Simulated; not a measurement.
# Sr2Cu3S2O2, a composed functional: a self-consistent calculation at fixed positions

Program: an electronic-structure code (development build), plane waves with its own PAW datasets. The cell is strained, with displaced atoms. It was generated, and needn't be a real material.

## Input

Lengths are in Å, energies in eV and positions fractional. Keys for the starting density, mixing and convergence are left out.

```yaml
crystal:
  lattice:
    - [0.026266, 3.949367, -0.03748]
    - [3.962917, 0.026266, -0.005409]
    - [2.00716, 2.074906, -9.312112]
  atoms:
    - { symbol: Sr, position: [0.608313, 0.575296, 0.83376] }
    - { symbol: Sr, position: [0.384353, 0.425337, 0.173573] }
    - { symbol: Cu, position: [0.00379, 0.033262, 0.998646] }
    - { symbol: S, position: [0.232203, 0.149721, 0.677378] }
    - { symbol: S, position: [0.830207, 0.803395, 0.36298] }
    - { symbol: Cu, position: [0.238544, 0.726439, 0.491134] }
    - { symbol: Cu, position: [0.78449, 0.249209, 0.509606] }
    - { symbol: O, position: [0.983731, 0.537524, 0.003632] }
    - { symbol: O, position: [0.474015, 0.011548, 0.01283] }
kpoints:
  mp_grid: { grid: [5, 5, 2], shift: [0.0, 0.5, 0.0] }
magnetization:
  spin_polarized: false
scf:
  occupations: { method: fermi_dirac }
  lower_state_search: "off"
hamiltonian:
  pseudopotentials: { kind: paw }
  xc: { exchange: b88, correlation: pbe }
basis:
  ecutwfc: 420
```

## Result

- Free energy: -29971.2876 eV per cell, -3330.1431 eV per atom (its zero depends on the PAW datasets)
- Energy extrapolated to zero smearing: -29971.2468 eV per cell
- Valence electrons: 101
- k-points at the start of the run: 26
- Spin: not polarised

Electrons near each atom are the smooth valence density's integral over a sphere (radii in Å: Sr 1.40, Cu 1.40, S 1.32, O 0.95). The spheres may overlap, only waves up to 11 Å⁻¹ are summed, and the values aren't ionic charges.

| Atom | Electrons |
|---|---|
| Sr 1 | 8.16 |
| Sr 2 | 8.16 |
| Cu 3 | 19.03 |
| S 4 | 5.35 |
| S 5 | 5.47 |
| Cu 6 | 18.58 |
| Cu 7 | 18.55 |
| O 8 | 5.69 |
| O 9 | 5.70 |

Long-wave Fourier components of the smooth valence density, as its integral over the cell times exp(-iG·r), in electrons:

| h k l | d, Å | Re | Im |
|---|---|---|---|
| 0 0 1 | 9.289 | -3.99 | 0.24 |
| 0 0 2 | 4.645 | 50.2 | 0.20 |
| 0 1 1 | 3.877 | 13.5 | -1.98 |
| 1 0 1 | 3.877 | 2.69 | -1.28 |
| 0 1 0 | 3.873 | 6.11 | -2.15 |
| 1 0 0 | 3.848 | 13.6 | -1.73 |
| 1 0 2 | 3.358 | 15.9 | 2.37 |
| 0 1 2 | 3.342 | 3.98 | -2.51 |
| 0 1 -1 | 3.334 | 8.93 | -3.85 |
| 1 0 -1 | 3.301 | 8.66 | -0.33 |
| 0 0 3 | 3.096 | -9.85 | -2.30 |
| 1 1 1 | 2.816 | -9.02 | -3.40 |
| 1 -1 0 | 2.779 | -9.75 | 2.97 |
| 1 0 3 | 2.732 | 13.4 | -0.19 |

This state isn't known to be the ground state.
